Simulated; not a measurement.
# Se8Al4Li4, PBE: a self-consistent calculation at fixed positions

Program: an electronic-structure code (development build), plane waves with its own PAW datasets. The cell matches entry 4321118 of the Crystallography Open Database, at 0.971 times its volume per atom.

## Input

Lengths are in Å, energies in eV and positions fractional. Keys for the starting density, mixing and convergence are left out.

```yaml
crystal:
  lattice:
    - [6.757082, 0.0, 0.0]
    - [0.0, 8.186183, 0.0]
    - [0.0, 0.0, 6.460764]
  atoms:
    - { symbol: Se, position: [0.0637, 0.1152, 0.6337] }
    - { symbol: Se, position: [0.9363, 0.8848, 0.1337] }
    - { symbol: Se, position: [0.4363, 0.6152, 0.1337] }
    - { symbol: Se, position: [0.5637, 0.3848, 0.6337] }
    - { symbol: Se, position: [0.406, 0.1371, 0.1131] }
    - { symbol: Se, position: [0.594, 0.8629, 0.6131] }
    - { symbol: Se, position: [0.094, 0.6371, 0.6131] }
    - { symbol: Se, position: [0.906, 0.3629, 0.1131] }
    - { symbol: Al, position: [0.0735, 0.1256, 0.0] }
    - { symbol: Al, position: [0.9265, 0.8744, 0.5] }
    - { symbol: Al, position: [0.4265, 0.6256, 0.5] }
    - { symbol: Al, position: [0.5735, 0.3744, 0.0] }
    - { symbol: Li, position: [0.0849, 0.6188, 0.003] }
    - { symbol: Li, position: [0.9151, 0.3812, 0.503] }
    - { symbol: Li, position: [0.4151, 0.1188, 0.503] }
    - { symbol: Li, position: [0.5849, 0.8812, 0.003] }
kpoints:
  mp_grid: { grid: [3, 3, 3], shift: [0.0, 0.5, 0.5] }
magnetization:
  spin_polarized: false
scf:
  occupations: { method: fermi_dirac }
  lower_state_search: "off"
hamiltonian:
  pseudopotentials: { kind: paw }
  xc: pbe
basis:
  ecutwfc: 420
```

## Result

- Free energy: -46738.6501 eV per cell, -2921.1656 eV per atom (its zero depends on the PAW datasets)
- Energy extrapolated to zero smearing: -46738.6501 eV per cell
- Valence electrons: 152
- k-points at the start of the run: 8
- Spin: not polarised

Electrons near each atom are the smooth valence density's integral over a sphere (radii in Å: Se 1.40, Al 1.40, Li 1.40). The spheres may overlap, only waves up to 11 Å⁻¹ are summed, and the values aren't ionic charges.

| Atom | Electrons |
|---|---|
| Se 1 | 15.23 |
| Se 2 | 15.23 |
| Se 3 | 15.23 |
| Se 4 | 15.23 |
| Se 5 | 15.22 |
| Se 6 | 15.22 |
| Se 7 | 15.22 |
| Se 8 | 15.22 |
| Al 9 | 2.36 |
| Al 10 | 2.36 |
| Al 11 | 2.36 |
| Al 12 | 2.36 |
| Li 13 | 2.82 |
| Li 14 | 2.82 |
| Li 15 | 2.82 |
| Li 16 | 2.82 |

Long-wave Fourier components of the smooth valence density, as its integral over the cell times exp(-iG·r), in electrons:

| h k l | d, Å | Re | Im |
|---|---|---|---|
| 1 1 0 | 5.211 | 6.39 | 0.00 |
| 1 -1 0 | 5.211 | 6.39 | 0.00 |
| 0 1 1 | 5.072 | 0.00 | -5.40 |
| 0 1 -1 | 5.072 | 0.00 | -5.40 |
| 0 2 0 | 4.093 | -0.82 | 0.00 |
| 1 1 1 | 4.056 | -0.84 | -2.28 |
| 1 1 -1 | 4.056 | 0.84 | -2.28 |
| 1 -1 1 | 4.056 | -0.84 | -2.28 |
| 1 -1 -1 | 4.056 | 0.84 | -2.28 |
| 1 2 0 | 3.501 | -50.5 | 0.00 |
| 1 -2 0 | 3.501 | 50.5 | 0.00 |
| 2 0 0 | 3.378 | 56.1 | 0.00 |
| 0 0 2 | 3.230 | 11.9 | -91.2 |
| 2 1 0 | 3.123 | 13.8 | 0.00 |

This state isn't known to be the ground state.
